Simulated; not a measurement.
# YBaFe2O5, a composed functional: a self-consistent calculation at fixed positions

Program: an electronic-structure code (development build), plane waves with its own PAW datasets. The cell is a slab in vacuum. It was generated, and needn't be a real material.

## Input

Lengths are in Å, energies in eV and positions fractional. Keys for the starting density, mixing and convergence are left out.

```yaml
crystal:
  lattice:
    - [4.029523, 0.0, 0.0]
    - [-0.032332, 7.672409, 0.0]
    - [0.0, 0.0, 19.060945]
  atoms:
    - { symbol: "Y", position: [0.001236, 0.50207, 0.55151405] }
    - { symbol: Ba, position: [0.993243, 0.00615, 0.55136314] }
    - { symbol: Fe, position: [0.497144, 0.260913, 0.44736843] }
    - { symbol: Fe, position: [0.498522, 0.737061, 0.44969729] }
    - { symbol: O, position: [0.49068, 0.994318, 0.44865318] }
    - { symbol: O, position: [0.001507, 0.316731, 0.4479505] }
    - { symbol: O, position: [0.990794, 0.686408, 0.44593802] }
    - { symbol: O, position: [0.489397, 0.318925, 0.54784159] }
    - { symbol: O, position: [0.493308, 0.691731, 0.55406198] }
kpoints:
  mp_grid: { grid: [5, 3, 1], shift: [0.0, 0.0, 0.0] }
magnetization:
  spin_polarized: false
scf:
  occupations: { method: fermi_dirac, width: 0.1035 }
  lower_state_search: "off"
hamiltonian:
  pseudopotentials: { kind: paw }
  xc: { exchange: { b88: 0.24, pbe: 0.76 }, correlation: pbe }
efield:
  axis: 3
  dipole_correction: true
basis:
  ecutwfc: 420
```

## Result

- Free energy: -21609.7318 eV per cell, -2401.0813 eV per atom (its zero depends on the PAW datasets)
- Energy extrapolated to zero smearing: -21609.4878 eV per cell
- Valence electrons: 83
- k-points at the start of the run: 8
- Spin: not polarised

Electrons near each atom are the smooth valence density's integral over a sphere (radii in Å: Y 1.40, Ba 1.40, Fe 1.40, O 0.95). The spheres may overlap, only waves up to 11 Å⁻¹ are summed, and the values aren't ionic charges.

| Atom | Electrons |
|---|---|
| Y 1 | 8.74 |
| Ba 2 | 7.32 |
| Fe 3 | 15.55 |
| Fe 4 | 15.58 |
| O 5 | 5.52 |
| O 6 | 5.52 |
| O 7 | 5.52 |
| O 8 | 5.58 |
| O 9 | 5.55 |

Long-wave Fourier components of the smooth valence density, as the integral over the cell of the density times exp(-iG·r), in electrons:

| h k l | d, Å | Re | Im |
|---|---|---|---|
| 0 0 1 | 19.061 | -77.7 | -5.77 |
| 0 0 2 | 9.530 | 62.9 | 11.1 |
| 0 1 0 | 7.672 | -6.93 | 0.22 |
| 0 1 1 | 7.117 | 6.27 | -1.72 |
| 0 1 -1 | 7.117 | 6.78 | 1.34 |
| 0 0 3 | 6.354 | -41.9 | -15.4 |
| 0 1 2 | 5.976 | -4.96 | 2.98 |
| 0 1 -2 | 5.976 | -5.80 | -2.80 |
| 0 1 3 | 4.894 | 3.29 | -3.89 |
| 0 1 -3 | 4.894 | 4.10 | 3.99 |
| 0 0 4 | 4.765 | 18.7 | 18.0 |
| 0 1 4 | 4.048 | -1.49 | 4.40 |
| 0 1 -4 | 4.048 | -1.88 | -4.78 |
| 1 0 0 | 4.029 | -19.0 | -0.81 |

This state isn't known to be the ground state. Spin polarisation was switched off, and a magnetic state may lie much lower.
